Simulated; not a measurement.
# In3Rh3Dy3, PBE: a self-consistent calculation at fixed positions

Program: an electronic-structure code (development build), plane waves with its own PAW datasets. The cell is strained, with displaced atoms. It was generated, and needn't be a real material.

## Input

Lengths are in Å, energies in eV and positions fractional. Keys for the starting density, mixing and convergence are left out.

```yaml
crystal:
  lattice:
    - [7.574171, -0.043012, 0.044261]
    - [-3.824335, 6.547454, -0.015562]
    - [0.022995, 0.00394, 3.907866]
  atoms:
    - { symbol: In, position: [0.279661, 0.070423, 0.050727] }
    - { symbol: In, position: [0.756312, 0.755, 0.057187] }
    - { symbol: In, position: [0.99166, 0.265338, 0.139336] }
    - { symbol: Rh, position: [0.967144, 0.98426, 0.603406] }
    - { symbol: Rh, position: [0.302941, 0.638425, 0.010637] }
    - { symbol: Rh, position: [0.665755, 0.342481, 0.971462] }
    - { symbol: Dy, position: [0.541821, 0.959171, 0.531978] }
    - { symbol: Dy, position: [0.428651, 0.414915, 0.595174] }
    - { symbol: Dy, position: [0.99542, 0.549407, 0.477374] }
kpoints:
  mp_grid: { grid: [3, 3, 5], shift: [0.5, 0.0, 0.5] }
magnetization:
  spin_polarized: false
scf:
  occupations: { method: fermi_dirac }
  lower_state_search: "off"
hamiltonian:
  pseudopotentials: { kind: paw }
  xc: pbe
basis:
  ecutwfc: 420
```

## Result

- Free energy: -67810.9412 eV per cell, -7534.5490 eV per atom (its zero depends on the PAW datasets)
- Energy extrapolated to zero smearing: -67809.7901 eV per cell
- Valence electrons: 150
- k-points at the start of the run: 23
- Spin: not polarised

Electrons near each atom are the smooth valence density's integral over a sphere (radii in Å: In 1.40, Rh 1.40, Dy 1.40). The spheres may overlap, only waves up to 11 Å⁻¹ are summed, and the values aren't ionic charges.

| Atom | Electrons |
|---|---|
| In 1 | 11.64 |
| In 2 | 11.70 |
| In 3 | 11.73 |
| Rh 4 | 16.34 |
| Rh 5 | 16.32 |
| Rh 6 | 16.35 |
| Dy 7 | 17.91 |
| Dy 8 | 18.05 |
| Dy 9 | 18.09 |

Long-wave Fourier components of the smooth valence density, as its integral over the cell times exp(-iG·r), in electrons:

| h k l | d, Å | Re | Im |
|---|---|---|---|
| 1 -1 0 | 6.583 | -1.32 | 2.61 |
| 0 1 0 | 6.526 | -8.58 | -3.53 |
| 1 0 0 | 6.518 | -3.44 | 0.10 |
| 0 0 1 | 3.908 | -3.00 | 5.30 |
| 1 -2 0 | 3.791 | 24.4 | 8.98 |
| 2 -1 0 | 3.787 | 9.74 | 3.94 |
| 1 1 0 | 3.754 | 1.28 | 8.37 |
| 1 -1 1 | 3.374 | 5.92 | 6.18 |
| 1 0 1 | 3.368 | -5.78 | -13.1 |
| 0 1 1 | 3.356 | -5.83 | -1.74 |
| 0 1 -1 | 3.349 | -7.65 | -6.78 |
| 1 -1 -1 | 3.347 | -2.59 | -16.0 |
| 1 0 -1 | 3.335 | -4.47 | 9.56 |
| 2 -2 0 | 3.292 | 22.7 | -10.6 |

This state isn't known to be the ground state.
